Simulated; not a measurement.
# NiF3Cs, PBE +U: a self-consistent calculation at fixed positions

Program: an electronic-structure code (development build), plane waves with its own PAW datasets. The cell is a known structure type with other elements put in, at an estimated volume. It was generated, and needn't be a real material.

## Input

Lengths are in Å, energies in eV and positions fractional. Keys for the starting density, mixing and convergence are left out.

```yaml
crystal:
  lattice:
    - [4.05736405, 0.0, 0.0]
    - [0.0, 4.05736405, 0.0]
    - [0.0, 0.0, 4.05736405]
  atoms:
    - { symbol: Ni, position: [0.0, 0.0, 0.0], spin: 2.0 }
    - { symbol: F, position: [0.5, 0.0, 0.0] }
    - { symbol: F, position: [0.0, 0.5, 0.0] }
    - { symbol: F, position: [0.0, 0.0, 0.5] }
    - { symbol: Cs, position: [0.5, 0.5, 0.5] }
kpoints:
  mp_grid: { grid: [5, 5, 5], shift: [0.0, 0.0, 0.0] }
magnetization:
  spin_polarized: true
scf:
  occupations: { method: fermi_dirac, width: 0.052 }
hamiltonian:
  pseudopotentials: { kind: paw }
  xc: pbe
  hubbard:
    projectors: all-electron-ortho-atomic
    sites: [{ species: Ni, l: d, u_eff: 1.62 }]
basis:
  ecutwfc: 420
```

## Result

- Free energy: -13937.0119 eV per cell, -2787.4024 eV per atom (its zero depends on the PAW datasets)
- Energy extrapolated to zero smearing: -13937.0119 eV per cell
- Valence electrons: 48
- k-points at the start of the run: 10
- Spin: collinear
- Total spin moment of the cell: about 2.0 μB

Electrons near each atom are the smooth valence density's integral over a sphere (radii in Å: Ni 1.38, F 0.96, Cs 1.40). The spheres may overlap, only waves up to 11 Å⁻¹ are summed, and the values aren't ionic charges. The spin moments are the program's own, from other spheres that don't overlap.

| Atom | Electrons | Spin moment, μB |
|---|---|---|
| Ni 1 | 17.50 | 1.71 |
| F 2 | 6.74 | 0.07 |
| F 3 | 6.74 | 0.07 |
| F 4 | 6.74 | 0.07 |
| Cs 5 | 6.82 | 0.00 |

Eigenvalues of the Hubbard occupation matrices (spin up; spin down):

- Ni 1 3d: 1.00 1.00 1.00 1.00 1.00; 0.13 0.13 1.00 1.00 1.00

Long-wave Fourier components of the smooth valence density, as the integral over the cell of the density times exp(-iG·r), in electrons:

| h k l | d, Å | Re | Im |
|---|---|---|---|
| 0 0 1 | 4.057 | 16.3 | 0.00 |
| 0 1 0 | 4.057 | 16.3 | 0.00 |
| 1 0 0 | 4.057 | 16.3 | 0.00 |
| 0 1 1 | 2.869 | 10.5 | 0.00 |
| 0 1 -1 | 2.869 | 10.5 | 0.00 |
| 1 0 1 | 2.869 | 10.5 | 0.00 |
| 1 0 -1 | 2.869 | 10.5 | 0.00 |
| 1 1 0 | 2.869 | 10.5 | 0.00 |
| 1 -1 0 | 2.869 | 10.5 | 0.00 |
| 1 1 1 | 2.342 | -3.70 | 0.00 |
| 1 1 -1 | 2.342 | -3.70 | 0.00 |
| 1 -1 1 | 2.342 | -3.70 | 0.00 |
| 1 -1 -1 | 2.342 | -3.70 | 0.00 |
| 0 0 2 | 2.029 | 23.4 | 0.00 |

This state isn't known to be the ground state.
